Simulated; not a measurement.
# Sr2H2C2, r2SCAN: a self-consistent calculation at fixed positions

Program: an electronic-structure code (development build), plane waves with its own PAW datasets. The cell is a known structure type with other elements put in, at an estimated volume. It was generated, and needn't be a real material.

## Input

Lengths are in Å, energies in eV and positions fractional. Keys for the starting density, mixing and convergence are left out.

```yaml
crystal:
  lattice:
    - [3.872447, 0.0, 0.0]
    - [0.0, 3.872447, 0.0]
    - [0.0, 0.0, 6.326988]
  atoms:
    - { symbol: Sr, position: [0.0, 0.5, 0.215] }
    - { symbol: Sr, position: [0.5, 0.0, 0.785] }
    - { symbol: H, position: [0.0, 0.0, 0.0] }
    - { symbol: H, position: [0.5, 0.5, 0.0] }
    - { symbol: C, position: [0.0, 0.5, 0.65] }
    - { symbol: C, position: [0.5, 0.0, 0.35] }
kpoints:
  mp_grid: { grid: [5, 5, 3], shift: [0.5, 0.5, 0.0] }
magnetization:
  spin_polarized: false
scf:
  occupations: { method: fermi_dirac, width: 0.0215 }
  lower_state_search: "off"
hamiltonian:
  pseudopotentials: { kind: paw }
  xc: r2scan
basis:
  ecutwfc: 500
```

## Result

- Free energy: -7637.9420 eV per cell, -1272.9903 eV per atom (its zero depends on the PAW datasets)
- Energy extrapolated to zero smearing: -7637.9367 eV per cell
- Valence electrons: 30
- k-points at the start of the run: 12
- Spin: not polarised

Electrons near each atom are the smooth valence density's integral over a sphere (radii in Å: Sr 1.40, H 0.66, C 1.06). The spheres may overlap, only waves up to 11 Å⁻¹ are summed, and the values aren't ionic charges.

| Atom | Electrons |
|---|---|
| Sr 1 | 8.11 |
| Sr 2 | 8.11 |
| H 3 | 0.67 |
| H 4 | 0.67 |
| C 5 | 3.13 |
| C 6 | 3.13 |

Long-wave Fourier components of the smooth valence density, as its integral over the cell times exp(-iG·r), in electrons:

| h k l | d, Å | Re | Im |
|---|---|---|---|
| 0 0 1 | 6.327 | 1.28 | 0.00 |
| 0 1 1 | 3.303 | 0.00 | 6.10 |
| 0 1 -1 | 3.303 | 0.00 | -6.10 |
| 1 0 1 | 3.303 | 0.00 | -6.10 |
| 1 0 -1 | 3.303 | 0.00 | 6.10 |
| 0 0 2 | 3.163 | -8.64 | 0.00 |
| 1 1 0 | 2.738 | -10.7 | 0.00 |
| 1 -1 0 | 2.738 | -10.7 | 0.00 |
| 1 1 1 | 2.513 | 1.74 | 0.00 |
| 1 1 -1 | 2.513 | 1.74 | 0.00 |
| 1 -1 1 | 2.513 | 1.74 | 0.00 |
| 1 -1 -1 | 2.513 | 1.74 | 0.00 |
| 0 1 2 | 2.450 | 0.00 | 6.09 |
| 0 1 -2 | 2.450 | 0.00 | -6.09 |

This state isn't known to be the ground state.
